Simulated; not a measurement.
# Sb3Ni2, PBE: a self-consistent calculation at fixed positions

Program: an electronic-structure code (development build), plane waves with its own PAW datasets. The cell is a crystal's, with a point defect. It was generated, and needn't be a real material.

## Input

Lengths are in Å, energies in eV and positions fractional. Keys for the starting density, mixing and convergence are left out.

```yaml
crystal:
  lattice:
    - [2.730005, 4.760407, 0.013959]
    - [-2.6836, 4.733615, 0.014087]
    - [-0.000106, 0.013402, 4.521547]
  atoms:
    - { symbol: Sb, position: [0.501577, 0.486557, 0.950781] }
    - { symbol: Sb, position: [0.551927, 0.945282, 0.970035] }
    - { symbol: Sb, position: [0.055725, 0.487554, 0.965995] }
    - { symbol: Ni, position: [0.964075, 0.993962, 0.98344] }
    - { symbol: Ni, position: [0.319227, 0.315898, 0.491731] }
kpoints:
  mp_grid: { grid: [4, 4, 4], shift: [0.5, 0.5, 0.0] }
magnetization:
  spin_polarized: false
scf:
  occupations: { method: fermi_dirac }
  lower_state_search: "off"
hamiltonian:
  pseudopotentials: { kind: paw }
  xc: pbe
basis:
  ecutwfc: 420
```

## Result

- Free energy: -31127.6477 eV per cell, -6225.5295 eV per atom (its zero depends on the PAW datasets)
- Energy extrapolated to zero smearing: -31127.5906 eV per cell
- Valence electrons: 81
- k-points at the start of the run: 32
- Spin: not polarised

Electrons near each atom are the smooth valence density's integral over a sphere (radii in Å: Sb 1.40, Ni 1.38). The spheres may overlap, only waves up to 11 Å⁻¹ are summed, and the values aren't ionic charges.

| Atom | Electrons |
|---|---|
| Sb 1 | 13.48 |
| Sb 2 | 13.41 |
| Sb 3 | 13.56 |
| Ni 4 | 17.61 |
| Ni 5 | 17.48 |

Long-wave Fourier components of the smooth valence density, as its integral over the cell times exp(-iG·r), in electrons:

| h k l | d, Å | Re | Im |
|---|---|---|---|
| 1 1 0 | 4.747 | -6.47 | 20.0 |
| 1 0 0 | 4.723 | -2.98 | -11.0 |
| 0 1 0 | 4.683 | -2.80 | -11.9 |
| 0 0 1 | 4.521 | 33.3 | 8.92 |
| 1 1 1 | 3.284 | 13.1 | -2.82 |
| 1 0 1 | 3.271 | 9.64 | 15.0 |
| 1 1 -1 | 3.264 | 14.3 | -4.94 |
| 1 0 -1 | 3.261 | 11.4 | 16.8 |
| 0 1 1 | 3.258 | 9.39 | 13.7 |
| 0 1 -1 | 3.248 | 11.2 | 16.5 |
| 2 1 0 | 2.744 | 16.9 | 11.7 |
| 1 2 0 | 2.720 | 17.0 | 2.10 |
| 1 -1 0 | 2.707 | 19.9 | 9.88 |
| 2 2 0 | 2.373 | 29.0 | -8.09 |

This state isn't known to be the ground state.
